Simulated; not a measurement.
# C2Si6, PBE: a self-consistent calculation at fixed positions

Program: an electronic-structure code (development build), plane waves with its own PAW datasets. The cell is a known structure type with other elements put in, then strained and with its atoms displaced. It was generated, and needn't be a real material.

## Input

Lengths are in Å, energies in eV and positions fractional. Keys for the starting density, mixing and convergence are left out.

```yaml
crystal:
  lattice:
    - [5.201665, -0.018535, -0.010192]
    - [-2.614989, 1.486998, 4.587316]
    - [2.616884, -4.46904, 0.003785]
  atoms:
    - { symbol: C, position: [0.997555, 0.986793, 0.997967] }
    - { symbol: C, position: [0.517724, 0.504679, 0.501396] }
    - { symbol: Si, position: [0.143483, 0.257302, 0.365842] }
    - { symbol: Si, position: [0.344642, 0.250981, 0.760788] }
    - { symbol: Si, position: [0.761036, 0.25519, 0.139355] }
    - { symbol: Si, position: [0.869078, 0.764279, 0.647565] }
    - { symbol: Si, position: [0.65448, 0.75317, 0.249635] }
    - { symbol: Si, position: [0.252625, 0.737505, 0.859378] }
kpoints:
  mp_grid: { grid: [4, 4, 4], shift: [0.5, 0.5, 0.0] }
magnetization:
  spin_polarized: false
scf:
  occupations: { method: fermi_dirac, width: 0.0361 }
  lower_state_search: "off"
hamiltonian:
  pseudopotentials: { kind: paw }
  xc: pbe
basis:
  ecutwfc: 420
```

## Result

- Free energy: -4306.6381 eV per cell, -538.3298 eV per atom (its zero depends on the PAW datasets)
- Energy extrapolated to zero smearing: -4306.6320 eV per cell
- Valence electrons: 32
- k-points at the start of the run: 32
- Spin: not polarised

Electrons near each atom are the smooth valence density's integral over a sphere (radii in Å: C 1.06, Si 1.40). The spheres may overlap, only waves up to 11 Å⁻¹ are summed, and the values aren't ionic charges.

| Atom | Electrons |
|---|---|
| C 1 | 4.31 |
| C 2 | 4.27 |
| Si 3 | 3.55 |
| Si 4 | 3.71 |
| Si 5 | 3.66 |
| Si 6 | 3.76 |
| Si 7 | 3.77 |
| Si 8 | 3.66 |

Long-wave Fourier components of the smooth valence density, as its integral over the cell times exp(-iG·r), in electrons:

| h k l | d, Å | Re | Im |
|---|---|---|---|
| 0 1 0 | 4.585 | -0.13 | 0.34 |
| 1 -1 1 | 4.285 | -0.23 | 0.25 |
| 1 0 0 | 4.253 | 0.50 | 0.25 |
| 0 0 1 | 4.247 | 0.18 | 0.18 |
| 1 0 1 | 3.768 | 7.63 | -0.15 |
| 1 -1 0 | 3.763 | 7.62 | -0.06 |
| 0 1 -1 | 3.735 | 7.21 | 0.04 |
| 1 -2 1 | 2.736 | 3.52 | -0.25 |
| 0 1 1 | 2.728 | 3.44 | 0.16 |
| 1 1 0 | 2.721 | 3.43 | 0.03 |
| 2 -1 1 | 2.601 | 2.64 | -0.33 |
| 1 -1 2 | 2.589 | 2.40 | -0.22 |
| 1 0 -1 | 2.573 | 2.40 | -0.22 |
| 1 -2 0 | 2.350 | 0.01 | -0.24 |

This state isn't known to be the ground state.
